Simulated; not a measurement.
# O3TiLa, r2SCAN: a self-consistent calculation at fixed positions

Program: an electronic-structure code (development build), plane waves with its own PAW datasets. The cell is strained, with displaced atoms. It was generated, and needn't be a real material.

## Input

Lengths are in Å, energies in eV and positions fractional. Keys for the starting density, mixing and convergence are left out.

```yaml
crystal:
  lattice:
    - [4.021053, -0.040261, -0.015559]
    - [-0.040261, 4.008093, 0.014706]
    - [-0.015559, 0.014706, 4.018758]
  atoms:
    - { symbol: O, position: [0.496028, 0.491371, 0.00381] }
    - { symbol: O, position: [0.003615, 0.519474, 0.490707] }
    - { symbol: O, position: [0.510148, 0.005822, 0.500738] }
    - { symbol: Ti, position: [0.508875, 0.501544, 0.512287] }
    - { symbol: La, position: [0.994377, 0.99001, 0.008271] }
kpoints:
  mp_grid: { grid: [5, 5, 5], shift: [0.0, 0.0, 0.0] }
magnetization:
  spin_polarized: false
scf:
  occupations: { method: fermi_dirac, width: 0.0196 }
  lower_state_search: "off"
hamiltonian:
  pseudopotentials: { kind: paw }
  xc: r2scan
basis:
  ecutwfc: 500
```

## Result

- Free energy: -10484.1701 eV per cell, -2096.8340 eV per atom (its zero depends on the PAW datasets)
- Energy extrapolated to zero smearing: -10484.1663 eV per cell
- Valence electrons: 41
- k-points at the start of the run: 63
- Spin: not polarised

Electrons near each atom are the smooth valence density's integral over a sphere (radii in Å: O 0.95, Ti 1.40, La 1.40). The spheres may overlap, only waves up to 11 Å⁻¹ are summed, and the values aren't ionic charges.

| Atom | Electrons |
|---|---|
| O 1 | 5.74 |
| O 2 | 5.74 |
| O 3 | 5.74 |
| Ti 4 | 11.75 |
| La 5 | 8.06 |

Long-wave Fourier components of the smooth valence density, as its integral over the cell times exp(-iG·r), in electrons:

| h k l | d, Å | Re | Im |
|---|---|---|---|
| 1 0 0 | 4.020 | -8.03 | 0.79 |
| 0 0 1 | 4.019 | -8.03 | -0.04 |
| 0 1 0 | 4.007 | -8.02 | 0.63 |
| 1 -1 0 | 2.867 | 6.27 | -0.88 |
| 1 0 -1 | 2.853 | 6.20 | 0.35 |
| 0 1 1 | 2.848 | 6.15 | -0.80 |
| 1 0 1 | 2.831 | 6.06 | -1.44 |
| 0 1 -1 | 2.827 | 6.02 | -0.11 |
| 1 1 0 | 2.810 | 6.07 | 1.32 |
| 1 -1 -1 | 2.346 | 7.72 | -0.07 |
| 1 -1 1 | 2.322 | 7.60 | 0.80 |
| 1 1 -1 | 2.303 | 7.38 | -0.44 |
| 1 1 1 | 2.303 | 7.53 | 0.42 |
| 2 0 0 | 2.010 | 15.4 | -0.81 |

This state isn't known to be the ground state.
